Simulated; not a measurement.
# Al2N6Ti8, revPBE: a self-consistent calculation at fixed positions

Program: an electronic-structure code (development build), plane waves with its own PAW datasets. The cell is strained, with displaced atoms. It was generated, and needn't be a real material.

## Input

Lengths are in Å, energies in eV and positions fractional. Keys for the starting density, mixing and convergence are left out.

```yaml
crystal:
  lattice:
    - [1.472659, 2.527752, 0.046076]
    - [-1.507264, 2.547731, 0.043344]
    - [0.02137, 0.403831, 23.580496]
  atoms:
    - { symbol: Al, position: [0.326499, 0.347409, 0.248378] }
    - { symbol: Al, position: [0.659702, 0.612585, 0.742664] }
    - { symbol: "N", position: [0.0197, 0.002907, 0.001883] }
    - { symbol: "N", position: [0.017927, 0.034138, 0.498496] }
    - { symbol: Ti, position: [0.01068, 0.051452, 0.155776] }
    - { symbol: Ti, position: [0.048427, 0.972422, 0.658285] }
    - { symbol: Ti, position: [0.03488, 0.043375, 0.345448] }
    - { symbol: Ti, position: [0.949674, 0.962339, 0.845141] }
    - { symbol: Ti, position: [0.268802, 0.353159, 0.055801] }
    - { symbol: Ti, position: [0.646788, 0.708514, 0.552092] }
    - { symbol: Ti, position: [0.348588, 0.347215, 0.449555] }
    - { symbol: Ti, position: [0.720374, 0.567647, 0.950076] }
    - { symbol: "N", position: [0.719518, 0.613387, 0.106055] }
    - { symbol: "N", position: [0.305617, 0.355649, 0.611556] }
    - { symbol: "N", position: [0.689735, 0.649956, 0.393951] }
    - { symbol: "N", position: [0.351658, 0.317214, 0.902769] }
kpoints:
  mp_grid: { grid: [7, 7, 1], shift: [0.5, 0.0, 0.0] }
magnetization:
  spin_polarized: false
scf:
  occupations: { method: fermi_dirac }
  lower_state_search: "off"
hamiltonian:
  pseudopotentials: { kind: paw }
  xc: revpbe
basis:
  ecutwfc: 420
```

## Result

- Free energy: -23432.0373 eV per cell, -1464.5023 eV per atom (its zero depends on the PAW datasets)
- Energy extrapolated to zero smearing: -23431.9553 eV per cell
- Valence electrons: 132
- k-points at the start of the run: 25
- Spin: not polarised

Electrons near each atom are the smooth valence density's integral over a sphere (radii in Å: Al 1.40, N 1.02, Ti 1.40). The spheres may overlap, only waves up to 11 Å⁻¹ are summed, and the values aren't ionic charges.

| Atom | Electrons |
|---|---|
| Al 1 | 2.22 |
| Al 2 | 2.28 |
| N 3 | 5.10 |
| N 4 | 5.11 |
| Ti 5 | 11.60 |
| Ti 6 | 11.70 |
| Ti 7 | 11.47 |
| Ti 8 | 11.16 |
| Ti 9 | 11.99 |
| Ti 10 | 11.51 |
| Ti 11 | 11.79 |
| Ti 12 | 12.07 |
| N 13 | 5.19 |
| N 14 | 5.05 |
| N 15 | 5.07 |
| N 16 | 5.09 |

Long-wave Fourier components of the smooth valence density, as its integral over the cell times exp(-iG·r), in electrons:

| h k l | d, Å | Re | Im |
|---|---|---|---|
| 0 0 1 | 23.570 | 0.22 | -0.38 |
| 0 0 2 | 11.785 | 28.2 | -1.16 |
| 0 0 3 | 7.857 | 0.95 | -1.29 |
| 0 0 4 | 5.892 | -21.5 | 2.21 |
| 0 0 5 | 4.714 | -2.15 | 0.29 |
| 0 0 6 | 3.928 | 14.0 | 0.60 |
| 0 0 7 | 3.367 | -2.38 | 1.75 |
| 0 0 8 | 2.946 | -9.65 | 1.33 |
| 0 0 9 | 2.619 | -0.67 | -0.31 |
| 0 1 0 | 2.585 | 8.21 | -4.22 |
| 0 1 1 | 2.574 | -10.2 | -2.42 |
| 0 1 -1 | 2.565 | 1.94 | -4.27 |
| 1 0 0 | 2.554 | 16.4 | -2.17 |
| 1 0 1 | 2.545 | 2.62 | 1.83 |

This state isn't known to be the ground state.
